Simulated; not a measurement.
# Cs2Br6Co2, r2SCAN: a self-consistent calculation at fixed positions

Program: an electronic-structure code (development build), plane waves with its own PAW datasets. The cell is a known structure type with other elements put in, at an estimated volume. It was generated, and needn't be a real material.

## Input

Lengths are in Å, energies in eV and positions fractional. Keys for the starting density, mixing and convergence are left out.

```yaml
crystal:
  lattice:
    - [3.761527, 6.515156, 0.0]
    - [-3.761527, 6.515156, 0.0]
    - [0.0, 0.0, 6.270943]
  atoms:
    - { symbol: Cs, position: [0.3333, 0.3334, 0.75] }
    - { symbol: Cs, position: [0.6666, 0.6667, 0.25] }
    - { symbol: Br, position: [0.15754, 0.15754, 0.25] }
    - { symbol: Br, position: [0.84246, 0.31508, 0.75] }
    - { symbol: Br, position: [0.68492, 0.15754, 0.25] }
    - { symbol: Br, position: [0.84246, 0.84246, 0.75] }
    - { symbol: Br, position: [0.15754, 0.68492, 0.25] }
    - { symbol: Br, position: [0.31508, 0.84246, 0.75] }
    - { symbol: Co, position: [0.0, 0.0, 0.0] }
    - { symbol: Co, position: [0.0, 0.0, 0.5] }
kpoints:
  mp_grid: { grid: [3, 3, 3], shift: [0.0, 0.0, 0.0] }
magnetization:
  spin_polarized: false
scf:
  occupations: { method: fermi_dirac }
  lower_state_search: "off"
hamiltonian:
  pseudopotentials: { kind: paw }
  xc: r2scan
basis:
  ecutwfc: 500
```

## Result

- Free energy: -38401.9735 eV per cell, -3840.1974 eV per atom (its zero depends on the PAW datasets)
- Energy extrapolated to zero smearing: -38401.8044 eV per cell
- Valence electrons: 94
- k-points at the start of the run: 8
- Spin: not polarised

Electrons near each atom are the smooth valence density's integral over a sphere (radii in Å: Cs 1.40, Br 1.40, Co 1.39). The spheres may overlap, only waves up to 11 Å⁻¹ are summed, and the values aren't ionic charges.

| Atom | Electrons |
|---|---|
| Cs 1 | 6.67 |
| Cs 2 | 6.67 |
| Br 3 | 6.12 |
| Br 4 | 6.12 |
| Br 5 | 6.12 |
| Br 6 | 6.12 |
| Br 7 | 6.12 |
| Br 8 | 6.12 |
| Co 9 | 16.24 |
| Co 10 | 16.24 |

Long-wave Fourier components of the smooth valence density, as its integral over the cell times exp(-iG·r), in electrons:

| h k l | d, Å | Re | Im |
|---|---|---|---|
| 1 1 0 | 6.515 | 32.8 | 0.00 |
| 0 1 0 | 6.515 | 32.8 | 0.00 |
| 1 0 0 | 6.515 | 32.8 | 0.00 |
| 1 1 1 | 4.518 | -1.96 | 0.00 |
| 1 1 -1 | 4.518 | 1.96 | 0.00 |
| 0 1 1 | 4.518 | 1.96 | 0.00 |
| 0 1 -1 | 4.518 | -1.96 | 0.00 |
| 1 0 1 | 4.518 | 1.96 | 0.00 |
| 1 0 -1 | 4.518 | -1.96 | 0.00 |
| 1 2 0 | 3.761 | 28.2 | 0.00 |
| 2 1 0 | 3.761 | 28.2 | 0.00 |
| 1 -1 0 | 3.761 | 28.2 | 0.01 |
| 2 2 0 | 3.258 | 12.8 | 0.00 |
| 0 2 0 | 3.258 | 12.8 | 0.00 |

This state isn't known to be the ground state.
